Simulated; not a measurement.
# Ga2Se4N, r2SCAN: a self-consistent calculation at fixed positions

Program: an electronic-structure code (development build), plane waves with its own PAW datasets. The cell is a known structure type with other elements put in, at an estimated volume. It was generated, and needn't be a real material.

## Input

Lengths are in Å, energies in eV and positions fractional. Keys for the starting density, mixing and convergence are left out.

```yaml
crystal:
  lattice:
    - [0.0, 5.505004, 0.0]
    - [5.505004, 0.0, 0.0]
    - [2.752502, 2.752502, -5.191946]
  atoms:
    - { symbol: Ga, position: [0.75, 0.25, 0.5] }
    - { symbol: Se, position: [0.375, 0.375, 0.75] }
    - { symbol: Se, position: [0.625, 0.125, 0.25] }
    - { symbol: Se, position: [0.875, 0.875, 0.75] }
    - { symbol: Se, position: [0.125, 0.625, 0.25] }
    - { symbol: Ga, position: [0.5, 0.5, 0.0] }
    - { symbol: "N", position: [0.0, 0.0, 0.0] }
kpoints:
  mp_grid: { grid: [4, 4, 4], shift: [0.0, 0.0, 0.0] }
magnetization:
  spin_polarized: false
scf:
  occupations: { method: fermi_dirac, width: 0.0162 }
  lower_state_search: "off"
hamiltonian:
  pseudopotentials: { kind: paw }
  xc: r2scan
basis:
  ecutwfc: 500
```

## Result

- Free energy: -29876.2264 eV per cell, -4268.0323 eV per atom (its zero depends on the PAW datasets)
- Energy extrapolated to zero smearing: -29876.2240 eV per cell
- Valence electrons: 95
- k-points at the start of the run: 14
- Spin: not polarised

Electrons near each atom are the smooth valence density's integral over a sphere (radii in Å: Ga 1.40, Se 1.40, N 1.02). The spheres may overlap, only waves up to 11 Å⁻¹ are summed, and the values aren't ionic charges.

| Atom | Electrons |
|---|---|
| Ga 1 | 12.43 |
| Se 2 | 15.10 |
| Se 3 | 15.10 |
| Se 4 | 15.10 |
| Se 5 | 15.10 |
| Ga 6 | 12.44 |
| N 7 | 4.33 |

Long-wave Fourier components of the smooth valence density, as its integral over the cell times exp(-iG·r), in electrons:

| h k l | d, Å | Re | Im |
|---|---|---|---|
| 0 0 1 | 5.192 | 4.29 | 0.00 |
| 0 1 0 | 4.864 | -6.76 | -10.9 |
| 0 1 1 | 4.864 | -6.76 | 10.9 |
| 1 0 0 | 4.864 | -6.76 | 10.9 |
| 1 0 1 | 4.864 | -6.76 | -10.9 |
| 1 1 1 | 3.893 | 3.72 | 0.00 |
| 1 -1 0 | 3.893 | 3.72 | 0.00 |
| 1 1 0 | 3.115 | 21.8 | 44.5 |
| 1 1 2 | 3.115 | 21.8 | -44.5 |
| 1 -1 1 | 3.115 | 21.8 | 44.5 |
| 1 -1 -1 | 3.115 | 21.8 | -44.5 |
| 0 1 2 | 2.930 | -5.76 | -8.80 |
| 0 1 -1 | 2.930 | -5.76 | 8.80 |
| 1 0 2 | 2.930 | -5.76 | 8.80 |

This state isn't known to be the ground state.
